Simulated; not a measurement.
# Lu2Mg2Sc6, a composed functional: a self-consistent calculation at fixed positions

Program: an electronic-structure code (development build), plane waves with its own PAW datasets. The cell is a stack of two films. It was generated, and needn't be a real material.

## Input

Lengths are in Å, energies in eV and positions fractional. Keys for the starting density, mixing and convergence are left out.

```yaml
crystal:
  lattice:
    - [3.544331, 0.021609, 0.088658]
    - [-0.032456, -5.160268, 0.069269]
    - [0.360118, -0.187333, 13.634631]
  atoms:
    - { symbol: Lu, position: [0.833312, 0.178824, 0.106305] }
    - { symbol: Lu, position: [0.834172, 0.684584, 0.288414] }
    - { symbol: Mg, position: [0.328628, 0.688665, 0.0957] }
    - { symbol: Mg, position: [0.294187, 0.173255, 0.294707] }
    - { symbol: Sc, position: [0.832019, 0.728992, 0.531457] }
    - { symbol: Sc, position: [0.311045, 0.717157, 0.71171] }
    - { symbol: Sc, position: [0.779826, 0.724892, 0.915707] }
    - { symbol: Sc, position: [0.325263, 0.247209, 0.468811] }
    - { symbol: Sc, position: [0.813244, 0.231877, 0.656065] }
    - { symbol: Sc, position: [0.283581, 0.227254, 0.852308] }
kpoints:
  mp_grid: { grid: [5, 4, 2], shift: [0.5, 0.0, 0.5] }
magnetization:
  spin_polarized: false
scf:
  occupations: { method: gaussian, width: 0.0194 }
  lower_state_search: "off"
hamiltonian:
  pseudopotentials: { kind: paw }
  xc: { exchange: { rpbe: 0.12, b88: 0.88 }, correlation: pbe }
basis:
  ecutwfc: 420
```

## Result

- Free energy: -46224.1728 eV per cell, -4622.4173 eV per atom (its zero depends on the PAW datasets)
- Energy extrapolated to zero smearing: -46224.1701 eV per cell
- Valence electrons: 136
- k-points at the start of the run: 20
- Spin: not polarised

Electrons near each atom are the smooth valence density's integral over a sphere (radii in Å: Lu 1.40, Mg 1.40, Sc 1.40). The spheres may overlap, only waves up to 11 Å⁻¹ are summed, and the values aren't ionic charges.

| Atom | Electrons |
|---|---|
| Lu 1 | 22.82 |
| Lu 2 | 22.82 |
| Mg 3 | 9.07 |
| Mg 4 | 9.17 |
| Sc 5 | 9.53 |
| Sc 6 | 9.52 |
| Sc 7 | 9.44 |
| Sc 8 | 9.53 |
| Sc 9 | 9.54 |
| Sc 10 | 9.43 |

Long-wave Fourier components of the smooth valence density, as its integral over the cell times exp(-iG·r), in electrons:

| h k l | d, Å | Re | Im |
|---|---|---|---|
| 0 0 1 | 13.617 | 4.91 | -20.7 |
| 0 0 2 | 6.809 | -11.8 | -11.1 |
| 0 1 0 | 5.159 | -0.51 | 0.48 |
| 0 1 1 | 4.869 | 8.22 | -6.20 |
| 0 1 -1 | 4.780 | 3.54 | -5.56 |
| 0 0 3 | 4.539 | 1.24 | 0.85 |
| 0 1 2 | 4.168 | -8.02 | -16.6 |
| 0 1 -2 | 4.058 | 16.2 | -2.71 |
| 1 0 0 | 3.541 | 13.2 | 18.1 |
| 1 0 1 | 3.470 | 16.9 | -5.09 |
| 0 1 3 | 3.455 | -27.6 | 7.97 |
| 0 0 4 | 3.404 | -8.91 | -22.5 |
| 1 0 -1 | 3.384 | -13.3 | 15.3 |
| 0 1 -3 | 3.362 | 16.6 | 23.1 |

This state isn't known to be the ground state.
